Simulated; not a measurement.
# Sn2LaRh2, LDA with spin-orbit coupling: a self-consistent calculation at fixed positions

Program: an electronic-structure code (development build), plane waves with its own PAW datasets. The cell is a known structure type with other elements put in, at an estimated volume. It was generated, and needn't be a real material.

## Input

Lengths are in Å, energies in eV and positions fractional. Keys for the starting density, mixing and convergence are left out.

```yaml
crystal:
  lattice:
    - [0.0, 4.51120059, 0.0]
    - [4.51120059, 0.0, 0.0]
    - [2.2555998, 2.2555998, -5.15233425]
  atoms:
    - { symbol: Sn, position: [0.375, 0.375, 0.25] }
    - { symbol: Sn, position: [0.625, 0.625, 0.75] }
    - { symbol: La, position: [0.0, 0.0, 0.0] }
    - { symbol: Rh, position: [0.75, 0.25, 0.5], spin: 1, spin_axis: [0.37222, 0.37222, -0.85024] }
    - { symbol: Rh, position: [0.25, 0.75, 0.5], spin: 1, spin_axis: [0.37222, 0.37222, -0.85024] }
kpoints:
  mp_grid: { grid: [4, 4, 4], shift: [0.0, 0.0, 0.0] }
magnetization:
  noncollinear: true
  spin_orbit: true
scf:
  occupations: { method: fermi_dirac }
hamiltonian:
  pseudopotentials: { kind: paw_fr }
  xc: lda
basis:
  ecutwfc: 420
```

## Result

- Free energy: -30408.4120 eV per cell, -6081.6824 eV per atom (its zero depends on the PAW datasets)
- Energy extrapolated to zero smearing: -30408.3287 eV per cell
- Valence electrons: 73
- k-points at the start of the run: 24
- Spin: spinor wavefunctions, with every site's spin moment under 0.01 μB

Electrons near each atom are the smooth valence density's integral over a sphere (radii in Å: Sn 1.40, La 1.40, Rh 1.40). The spheres may overlap, only waves up to 11 Å⁻¹ are summed, and the values aren't ionic charges.

| Atom | Electrons |
|---|---|
| Sn 1 | 12.69 |
| Sn 2 | 12.69 |
| La 3 | 8.16 |
| Rh 4 | 16.34 |
| Rh 5 | 16.34 |

Long-wave Fourier components of the smooth valence density, as the integral over the cell of the density times exp(-iG·r), in electrons:

| h k l | d, Å | Re | Im |
|---|---|---|---|
| 0 0 1 | 5.152 | -21.4 | 0.00 |
| 0 1 0 | 4.133 | -8.34 | 0.00 |
| 1 0 0 | 4.133 | -8.34 | 0.00 |
| 0 1 1 | 4.133 | -8.34 | 0.00 |
| 1 0 1 | 4.133 | -8.34 | 0.00 |
| 1 -1 0 | 3.190 | -1.02 | 0.00 |
| 1 1 1 | 3.190 | -1.02 | 0.00 |
| 0 1 -1 | 2.733 | 13.9 | 0.00 |
| 1 0 -1 | 2.733 | 13.9 | 0.00 |
| 0 1 2 | 2.733 | 13.9 | 0.00 |
| 1 0 2 | 2.733 | 13.9 | 0.00 |
| 1 1 0 | 2.712 | 22.8 | 0.00 |
| 1 -1 1 | 2.712 | 22.8 | 0.00 |
| 1 -1 -1 | 2.712 | 22.8 | 0.00 |

This state isn't known to be the ground state.
